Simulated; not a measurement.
# Pt3V, PBE0: a self-consistent calculation at fixed positions

Program: an electronic-structure code (development build), plane waves with its own PAW datasets. The cell is strained, with displaced atoms. It was generated, and needn't be a real material.

## Input

Lengths are in Å, energies in eV and positions fractional. Keys for the starting density, mixing and convergence are left out.

```yaml
crystal:
  lattice:
    - [0.00472, 3.679718, 0.052876]
    - [3.783208, 0.00472, -0.040318]
    - [1.934902, 1.78853, -3.864114]
  atoms:
    - { symbol: Pt, position: [0.769154, 0.265512, 0.448812] }
    - { symbol: Pt, position: [0.312937, 0.709322, 0.484894] }
    - { symbol: Pt, position: [0.530445, 0.508841, 0.002892] }
    - { symbol: V, position: [0.032822, 0.993692, 0.026512], spin: 2.0 }
kpoints:
  mp_grid: { grid: [5, 5, 5], shift: [0, 0, 0] }
magnetization:
  spin_polarized: true
scf:
  occupations: { method: fermi_dirac }
hamiltonian:
  pseudopotentials: { kind: paw }
  xc: pbe0
basis:
  ecutwfc: 420
```

## Result

- Free energy: -40478.5086 eV per cell, -10119.6272 eV per atom (its zero depends on the PAW datasets)
- Energy extrapolated to zero smearing: -40478.5031 eV per cell
- Valence electrons: 67
- k-points at the start of the run: 63
- Spin: collinear
- Total spin moment of the cell: about 0.9 μB

Electrons near each atom are the smooth valence density's integral over a sphere (radii in Å: Pt 1.40, V 1.40). The spheres may overlap, only waves up to 11 Å⁻¹ are summed, and the values aren't ionic charges. The spin moments are the program's own, from other spheres that don't overlap.

| Atom | Electrons | Spin moment, μB |
|---|---|---|
| Pt 1 | 17.65 | -0.17 |
| Pt 2 | 17.58 | -0.15 |
| Pt 3 | 17.56 | -0.20 |
| V 4 | 12.61 | 1.27 |

Long-wave Fourier components of the smooth valence density, as its integral over the cell times exp(-iG·r), in electrons:

| h k l | d, Å | Re | Im |
|---|---|---|---|
| 0 0 1 | 3.869 | -2.84 | -7.27 |
| 0 1 1 | 3.427 | -1.64 | 0.16 |
| 0 1 0 | 3.370 | -7.20 | 0.71 |
| 1 0 0 | 3.359 | -6.11 | 1.28 |
| 1 0 1 | 3.286 | 2.57 | -1.09 |
| 1 1 1 | 2.641 | -2.68 | -5.53 |
| 1 -1 0 | 2.633 | -0.35 | 2.86 |
| 1 -1 -1 | 2.213 | 26.3 | -9.01 |
| 1 1 0 | 2.187 | 27.7 | -5.44 |
| 1 1 2 | 2.176 | 26.4 | -1.62 |
| 0 1 2 | 2.152 | -0.74 | -0.77 |
| 1 -1 1 | 2.142 | 25.5 | -5.18 |
| 1 0 -1 | 2.140 | -0.68 | 0.86 |
| 0 1 -1 | 2.110 | 2.79 | 0.97 |

This state isn't known to be the ground state.
